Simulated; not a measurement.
# ZrTe4Ag2Rb2, PBE +U: a self-consistent calculation at fixed positions

Program: an electronic-structure code (development build), plane waves with its own PAW datasets. The cell is a known structure type with other elements put in, at an estimated volume. It was generated, and needn't be a real material.

## Input

Lengths are in Å, energies in eV and positions fractional. Keys for the starting density, mixing and convergence are left out.

```yaml
crystal:
  lattice:
    - [6.420728, 0.0, 0.0]
    - [3.210364, -7.480326, 0.0]
    - [0.0, 0.0, -6.430594]
  atoms:
    - { symbol: Zr, position: [0.0, 0.0, 0.0] }
    - { symbol: Te, position: [0.13618, 0.21242, 0.24098] }
    - { symbol: Te, position: [0.86382, 0.78758, 0.24098] }
    - { symbol: Te, position: [0.3486, 0.78758, 0.75902] }
    - { symbol: Te, position: [0.6514, 0.21242, 0.75902] }
    - { symbol: Ag, position: [0.0, 0.0, 0.5] }
    - { symbol: Ag, position: [0.5, 0.0, 0.0] }
    - { symbol: Rb, position: [0.5, 0.5, 0.2603] }
    - { symbol: Rb, position: [0.0, 0.5, 0.7397] }
kpoints:
  mp_grid: { grid: [3, 3, 3], shift: [0.0, 0.0, 0.0] }
magnetization:
  spin_polarized: false
scf:
  occupations: { method: fermi_dirac }
  lower_state_search: "off"
hamiltonian:
  pseudopotentials: { kind: paw }
  xc: pbe
  hubbard:
    projectors: all-electron-ortho-atomic
    sites: [{ species: Zr, l: d, u_eff: 7.02 }]
basis:
  ecutwfc: 420
```

## Result

- Free energy: -53819.0658 eV per cell, -5979.8962 eV per atom (its zero depends on the PAW datasets)
- Energy extrapolated to zero smearing: -53819.0658 eV per cell
- Valence electrons: 132
- k-points at the start of the run: 8
- Spin: not polarised

Electrons near each atom are the smooth valence density's integral over a sphere (radii in Å: Zr 1.40, Te 1.40, Ag 1.40, Rb 1.40). The spheres may overlap, only waves up to 11 Å⁻¹ are summed, and the values aren't ionic charges.

| Atom | Electrons |
|---|---|
| Zr 1 | 9.96 |
| Te 2 | 14.26 |
| Te 3 | 14.26 |
| Te 4 | 14.26 |
| Te 5 | 14.26 |
| Ag 6 | 18.12 |
| Ag 7 | 18.14 |
| Rb 8 | 7.45 |
| Rb 9 | 7.45 |

Eigenvalues of the Hubbard occupation matrices (for one spin):

- Zr 1 4d: 0.18 0.21 0.30 0.34 0.35

Long-wave Fourier components of the smooth valence density, as its integral over the cell times exp(-iG·r), in electrons:

| h k l | d, Å | Re | Im |
|---|---|---|---|
| 0 1 0 | 7.480 | 44.0 | 0.00 |
| 0 0 1 | 6.431 | 12.1 | 0.00 |
| 1 0 0 | 5.900 | 11.6 | 0.00 |
| 1 1 0 | 5.900 | 11.6 | 0.00 |
| 0 1 1 | 4.876 | 10.1 | 0.00 |
| 0 1 -1 | 4.876 | 10.1 | 0.00 |
| 1 0 1 | 4.348 | -22.6 | -18.3 |
| 1 0 -1 | 4.348 | -22.6 | 18.3 |
| 1 1 1 | 4.348 | -22.6 | 18.3 |
| 1 1 -1 | 4.348 | -22.6 | -18.3 |
| 1 2 0 | 3.938 | 6.44 | 0.00 |
| 1 -1 0 | 3.938 | 6.44 | 0.00 |
| 0 2 0 | 3.740 | 6.82 | 0.00 |
| 1 2 1 | 3.359 | -20.8 | 46.9 |

This state isn't known to be the ground state.
